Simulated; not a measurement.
# Sc3Mn12Al24, r2SCAN: a self-consistent calculation at fixed positions

Program: an electronic-structure code (development build), plane waves with its own PAW datasets. The cell is a slab in vacuum. It was generated, and needn't be a real material.

## Input

Lengths are in Å, energies in eV and positions fractional. Keys for the starting density, mixing and convergence are left out.

```yaml
crystal:
  lattice:
    - [8.722251, 0.0, 0.0]
    - [0.004441, -5.049759, 0.0]
    - [0.0, 0.0, 20.666322]
  atoms:
    - { symbol: Sc, position: [0.09393, 0.942726, 0.043874] }
    - { symbol: Sc, position: [0.574893, 0.44193, 0.249543] }
    - { symbol: Sc, position: [0.083018, 0.987781, 0.458737] }
    - { symbol: Mn, position: [0.325265, 0.177756, 0.153578] }
    - { symbol: Mn, position: [0.828237, 0.682847, 0.357266] }
    - { symbol: Mn, position: [0.28716, 0.120278, 0.561052] }
    - { symbol: Mn, position: [0.862139, 0.124289, 0.125923] }
    - { symbol: Mn, position: [0.307066, 0.670237, 0.369598] }
    - { symbol: Mn, position: [0.812759, 0.188997, 0.569135] }
    - { symbol: Mn, position: [0.363911, 0.689689, 0.134563] }
    - { symbol: Mn, position: [0.839082, 0.16397, 0.340858] }
    - { symbol: Mn, position: [0.316903, 0.638807, 0.556157] }
    - { symbol: Mn, position: [0.859958, 0.645205, 0.134988] }
    - { symbol: Mn, position: [0.339003, 0.193435, 0.361282] }
    - { symbol: Mn, position: [0.791559, 0.623784, 0.575216] }
    - { symbol: Al, position: [0.831471, 0.396055, 0.031954] }
    - { symbol: Al, position: [0.387882, 0.882177, 0.242838] }
    - { symbol: Al, position: [0.823182, 0.429517, 0.443554] }
    - { symbol: Al, position: [0.590905, 0.880071, 0.138687] }
    - { symbol: Al, position: [0.052359, 0.423841, 0.3663] }
    - { symbol: Al, position: [0.573522, 0.967985, 0.573061] }
    - { symbol: Al, position: [0.299002, 0.457911, 0.02524] }
    - { symbol: Al, position: [0.836606, 0.950131, 0.257362] }
    - { symbol: Al, position: [0.28294, 0.421901, 0.457959] }
    - { symbol: Al, position: [0.097603, 0.427098, 0.133181] }
    - { symbol: Al, position: [0.603175, 0.850117, 0.340045] }
    - { symbol: Al, position: [0.07945, 0.33606, 0.535969] }
    - { symbol: Al, position: [0.436292, 0.924368, 0.040636] }
    - { symbol: Al, position: [0.925675, 0.444698, 0.251125] }
    - { symbol: Al, position: [0.416275, 0.890061, 0.467744] }
    - { symbol: Al, position: [0.08095, 0.970428, 0.18723] }
    - { symbol: Al, position: [0.590081, 0.412871, 0.387012] }
    - { symbol: Al, position: [0.076871, 0.929302, 0.591534] }
    - { symbol: Al, position: [0.728332, 0.922562, 0.047218] }
    - { symbol: Al, position: [0.240825, 0.433603, 0.253466] }
    - { symbol: Al, position: [0.794616, 0.931113, 0.455999] }
    - { symbol: Al, position: [0.594854, 0.407717, 0.100061] }
    - { symbol: Al, position: [0.081254, 0.930955, 0.321814] }
    - { symbol: Al, position: [0.597401, 0.425169, 0.524124] }
kpoints:
  mp_grid: { grid: [2, 4, 1], shift: [0.5, 0.0, 0.0] }
magnetization:
  spin_polarized: false
scf:
  occupations: { method: fermi_dirac }
  lower_state_search: "off"
hamiltonian:
  pseudopotentials: { kind: paw }
  xc: r2scan
basis:
  ecutwfc: 500
```

## Result

- Free energy: -66222.4109 eV per cell, -1698.0105 eV per atom (its zero depends on the PAW datasets)
- Energy extrapolated to zero smearing: -66221.8050 eV per cell
- Valence electrons: 285
- k-points at the start of the run: 4
- Spin: not polarised

Electrons near each atom are the smooth valence density's integral over a sphere (radii in Å: Sc 1.40, Mn 1.40, Al 1.40). The spheres may overlap, only waves up to 11 Å⁻¹ are summed, and the values aren't ionic charges.

| Atom | Electrons |
|---|---|
| Sc 1 | 9.36 |
| Sc 2 | 9.46 |
| Sc 3 | 9.79 |
| Mn 4 | 14.78 |
| Mn 5 | 15.38 |
| Mn 6 | 14.98 |
| Mn 7 | 14.98 |
| Mn 8 | 14.86 |
| Mn 9 | 14.78 |
| Mn 10 | 14.97 |
| Mn 11 | 15.30 |
| Mn 12 | 14.66 |
| Mn 13 | 14.82 |
| Mn 14 | 14.70 |
| Mn 15 | 14.58 |
| Al 16 | 2.20 |
| Al 17 | 2.31 |
| Al 18 | 2.75 |
| Al 19 | 2.74 |
| Al 20 | 2.63 |
| Al 21 | 2.25 |
| Al 22 | 1.93 |
| Al 23 | 2.81 |
| Al 24 | 2.82 |
| Al 25 | 2.48 |
| Al 26 | 2.54 |
| Al 27 | 2.75 |
| Al 28 | 2.26 |
| Al 29 | 2.33 |
| Al 30 | 2.35 |
| Al 31 | 2.36 |
| Al 32 | 2.45 |
| Al 33 | 2.36 |
| Al 34 | 2.54 |
| Al 35 | 2.21 |
| Al 36 | 2.32 |
| Al 37 | 2.24 |
| Al 38 | 2.40 |
| Al 39 | 2.45 |

Long-wave Fourier components of the smooth valence density, as its integral over the cell times exp(-iG·r), in electrons:

| h k l | d, Å | Re | Im |
|---|---|---|---|
| 0 0 1 | 20.666 | -63.3 | -116 |
| 0 0 2 | 10.333 | 36.1 | -48.6 |
| 1 0 0 | 8.722 | 11.7 | -5.93 |
| 1 0 1 | 8.036 | -1.00 | 3.02 |
| 1 0 -1 | 8.036 | 1.74 | 3.52 |
| 0 0 3 | 6.889 | -18.2 | -8.22 |
| 1 0 2 | 6.665 | 16.2 | -14.7 |
| 1 0 -2 | 6.665 | 10.7 | -11.4 |
| 1 0 3 | 5.406 | -6.10 | -0.95 |
| 1 0 -3 | 5.406 | 15.7 | 27.4 |
| 0 0 4 | 5.167 | -75.7 | -64.4 |
| 0 1 0 | 5.050 | 7.03 | -0.15 |
| 0 1 1 | 4.905 | 3.98 | 6.10 |
| 0 1 -1 | 4.905 | 5.04 | 4.60 |

This state isn't known to be the ground state.
